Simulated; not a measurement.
# F6Co2K2, r2SCAN +U: a self-consistent calculation at fixed positions

Program: an electronic-structure code (development build), plane waves with its own PAW datasets. The cell is a known structure type with other elements put in, at an estimated volume. It was generated, and needn't be a real material.

## Input

Lengths are in Å, energies in eV and positions fractional. Keys for the starting density, mixing and convergence are left out.

```yaml
crystal:
  lattice:
    - [-0.378333, 5.872669, 0.0]
    - [5.876017, 0.0, 0.0]
    - [2.748842, 2.936335, -4.324229]
  atoms:
    - { symbol: F, position: [0.202, 0.239, 0.0], spin: 0.0 }
    - { symbol: F, position: [0.798, 0.761, 0.0], spin: 0.0 }
    - { symbol: F, position: [0.7305, 0.2305, 0.539], spin: 0.0 }
    - { symbol: F, position: [0.2695, 0.7695, 0.461], spin: 0.0 }
    - { symbol: F, position: [0.72, 0.278, 0.0], spin: 0.0 }
    - { symbol: F, position: [0.28, 0.722, 0.0], spin: 0.0 }
    - { symbol: Co, position: [0.0, 0.5, 0.0], spin: 3.0 }
    - { symbol: K, position: [0.2516, 0.2516, 0.4968], spin: 0.0 }
    - { symbol: K, position: [0.7484, 0.7484, 0.5032], spin: 0.0 }
    - { symbol: Co, position: [0.5, 0.0, 0.0], spin: -3.0 }
kpoints:
  mp_grid: { grid: [4, 4, 4], shift: [0.0, 0.0, 0.0] }
magnetization:
  spin_polarized: true
  magnetic_field: 23.21
scf:
  occupations: { method: fermi_dirac }
hamiltonian:
  pseudopotentials: { kind: paw }
  xc: r2scan
  hubbard:
    projectors: all-electron-ortho-atomic
    sites: [{ species: Co, l: d, u_eff: 2.21 }]
basis:
  ecutwfc: 500
```

## Result

- Free energy: -18214.3062 eV per cell, -1821.4306 eV per atom (its zero depends on the PAW datasets)
- Energy extrapolated to zero smearing: -18214.3062 eV per cell
- Valence electrons: 94
- k-points at the start of the run: 36 (the crystal's symmetry wasn't imposed)
- Spin: collinear
- Total spin moment of the cell: about 0.0 μB

Electrons near each atom are the smooth valence density's integral over a sphere (radii in Å: F 0.96, Co 1.39, K 1.40). The spheres may overlap, only waves up to 11 Å⁻¹ are summed, and the values aren't ionic charges. The spin moments are the program's own, from other spheres that don't overlap.

| Atom | Electrons | Spin moment, μB |
|---|---|---|
| F 1 | 6.73 | 0.01 |
| F 2 | 6.73 | 0.01 |
| F 3 | 6.73 | -0.01 |
| F 4 | 6.73 | -0.01 |
| F 5 | 6.75 | 0.00 |
| F 6 | 6.75 | 0.00 |
| Co 7 | 16.18 | 2.61 |
| K 8 | 7.83 | 0.00 |
| K 9 | 7.83 | 0.00 |
| Co 10 | 16.23 | -2.61 |

Long-wave Fourier components of the smooth valence density, as the integral over the cell of the density times exp(-iG·r), in electrons:

| h k l | d, Å | Re | Im |
|---|---|---|---|
| 1 0 1 | 4.858 | -0.31 | 0.00 |
| 1 0 0 | 4.858 | -0.30 | 0.00 |
| 0 1 1 | 4.853 | 0.08 | 0.00 |
| 0 1 0 | 4.853 | 0.07 | 0.00 |
| 0 0 1 | 4.324 | 28.4 | 0.00 |
| 1 -1 0 | 4.290 | -27.5 | 0.00 |
| 1 1 1 | 4.022 | -26.8 | 0.00 |
| 1 -1 1 | 3.045 | -23.9 | 0.00 |
| 1 -1 -1 | 3.045 | -23.8 | 0.00 |
| 1 1 2 | 2.945 | -23.1 | 0.00 |
| 1 1 0 | 2.945 | -23.1 | 0.00 |
| 2 0 1 | 2.936 | 26.2 | 0.00 |
| 0 2 1 | 2.932 | 24.2 | 0.00 |
| 1 0 2 | 2.588 | 4.98 | 0.00 |

This state isn't known to be the ground state.
